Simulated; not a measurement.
# OCH2, r2SCAN: a self-consistent calculation at fixed positions

Program: an electronic-structure code (development build), plane waves with its own PAW datasets. The system is an isolated atom, molecule or cluster in a periodic box.

## Input

Lengths are in Å, energies in eV and positions fractional. Keys for the starting density, mixing and convergence are left out.

```yaml
crystal:
  lattice:
    - [13.054834, 0.0, 0.0]
    - [0.0, 12.582972, 0.0]
    - [0.0, 0.0, 12.493664]
  atoms:
    - { symbol: O, position: [0.486885429, 0.552487799, 0.450711106] }
    - { symbol: C, position: [0.489693037, 0.481562826, 0.524051249] }
    - { symbol: H, position: [0.431337043, 0.449312606, 0.549288894] }
    - { symbol: H, position: [0.568662957, 0.447512201, 0.546955157] }
kpoints:
  mp_grid: { grid: [1, 1, 1], shift: [0.0, 0.0, 0.0] }
magnetization:
  spin_polarized: false
scf:
  occupations: { method: fixed }
  lower_state_search: "off"
hamiltonian:
  pseudopotentials: { kind: paw }
  xc: r2scan
basis:
  ecutwfc: 500
```

## Result

- Free energy: -849.6346 eV per cell, -212.4086 eV per atom (its zero depends on the PAW datasets)
- Valence electrons: 12
- k-points at the start of the run: 1
- Spin: not polarised

Electrons near each atom are the smooth valence density's integral over a sphere (radii in Å: O 0.95, C 1.06, H 0.66). The spheres may overlap, only waves up to 11 Å⁻¹ are summed, and the values aren't ionic charges.

| Atom | Electrons |
|---|---|
| O 1 | 5.80 |
| C 2 | 4.88 |
| H 3 | 1.13 |
| H 4 | 0.81 |

Long-wave Fourier components of the smooth valence density, as its integral over the cell times exp(-iG·r), in electrons:

| h k l | d, Å | Re | Im |
|---|---|---|---|
| 1 0 0 | 13.055 | -11.5 | -0.73 |
| 0 1 0 | 12.583 | -11.2 | 1.02 |
| 0 0 1 | 12.494 | -11.3 | -0.81 |
| 1 1 0 | 9.060 | 10.9 | -0.35 |
| 1 -1 0 | 9.060 | 10.7 | 1.73 |
| 1 0 1 | 9.026 | 10.7 | 1.52 |
| 1 0 -1 | 9.026 | 11.0 | -0.14 |
| 0 1 1 | 8.866 | 11.4 | -0.21 |
| 0 1 -1 | 8.866 | 9.72 | -1.66 |
| 1 1 1 | 7.334 | -11.0 | -0.49 |
| 1 1 -1 | 7.334 | -9.59 | 1.11 |
| 1 -1 1 | 7.334 | -9.09 | -2.30 |
| 1 -1 -1 | 7.334 | -10.9 | -0.91 |
| 2 0 0 | 6.527 | 10.2 | 1.36 |

This state isn't known to be the ground state.
